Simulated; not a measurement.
# ScN, PBE: a self-consistent calculation at fixed positions

Program: an electronic-structure code (development build), plane waves with its own PAW datasets. The cell is strained, with displaced atoms. It was generated, and needn't be a real material. It carries a charge of -1 e.

## Input

Lengths are in Å, energies in eV and positions fractional. Keys for the starting density, mixing and convergence are left out.

```yaml
crystal:
  lattice:
    - [0.053637, 2.310195, 2.258167]
    - [2.355466, 0.01854, 2.293264]
    - [2.331596, 2.321422, 0.04241]
  atoms:
    - { symbol: Sc, position: [0.035806, 0.973432, 0.019904], spin: 0.5 }
    - { symbol: "N", position: [0.456969, 0.553532, 0.410461], spin: 0.5 }
kpoints:
  mp_grid: { grid: [7, 7, 7], shift: [0.0, 0.5, 0.0] }
magnetization:
  spin_polarized: true
scf:
  occupations: { method: fermi_dirac, width: 0.0938 }
hamiltonian:
  pseudopotentials: { kind: paw }
  xc: pbe
basis:
  ecutwfc: 420
total_charge: -1.0
```

## Result

- Free energy: -2509.1461 eV per cell, -1254.5731 eV per atom (its zero depends on the PAW datasets)
- Energy extrapolated to zero smearing: -2509.1288 eV per cell
- Valence electrons: 17
- k-points at the start of the run: 172
- Spin: collinear, with every site's spin moment under 0.01 μB

Electrons near each atom are the smooth valence density's integral over a sphere (radii in Å: Sc 1.40, N 1.02). The spheres may overlap, only waves up to 11 Å⁻¹ are summed, and the values aren't ionic charges.

| Atom | Electrons |
|---|---|
| Sc 1 | 10.70 |
| N 2 | 5.11 |

Long-wave Fourier components of the smooth valence density, as the integral over the cell of the density times exp(-iG·r), in electrons:

| h k l | d, Å | Re | Im |
|---|---|---|---|
| 1 1 1 | 2.691 | 2.99 | -2.62 |
| 0 1 0 | 2.662 | 2.76 | 2.03 |
| 0 0 1 | 2.624 | 3.07 | -2.40 |
| 1 0 0 | 2.608 | 2.58 | -2.12 |
| 0 1 1 | 2.316 | 7.63 | 0.81 |
| 1 0 1 | 2.306 | 6.45 | 0.28 |
| 1 1 0 | 2.253 | 7.41 | -0.45 |
| 1 1 2 | 1.645 | 3.45 | 0.34 |
| 1 2 1 | 1.643 | 4.35 | 0.18 |
| 1 -1 0 | 1.624 | 3.71 | -0.30 |
| 2 1 1 | 1.614 | 3.51 | -0.18 |
| 0 1 -1 | 1.609 | 3.46 | -0.23 |
| 1 0 -1 | 1.588 | 3.97 | -0.64 |
| 1 2 2 | 1.411 | 1.42 | -0.86 |

This state isn't known to be the ground state.
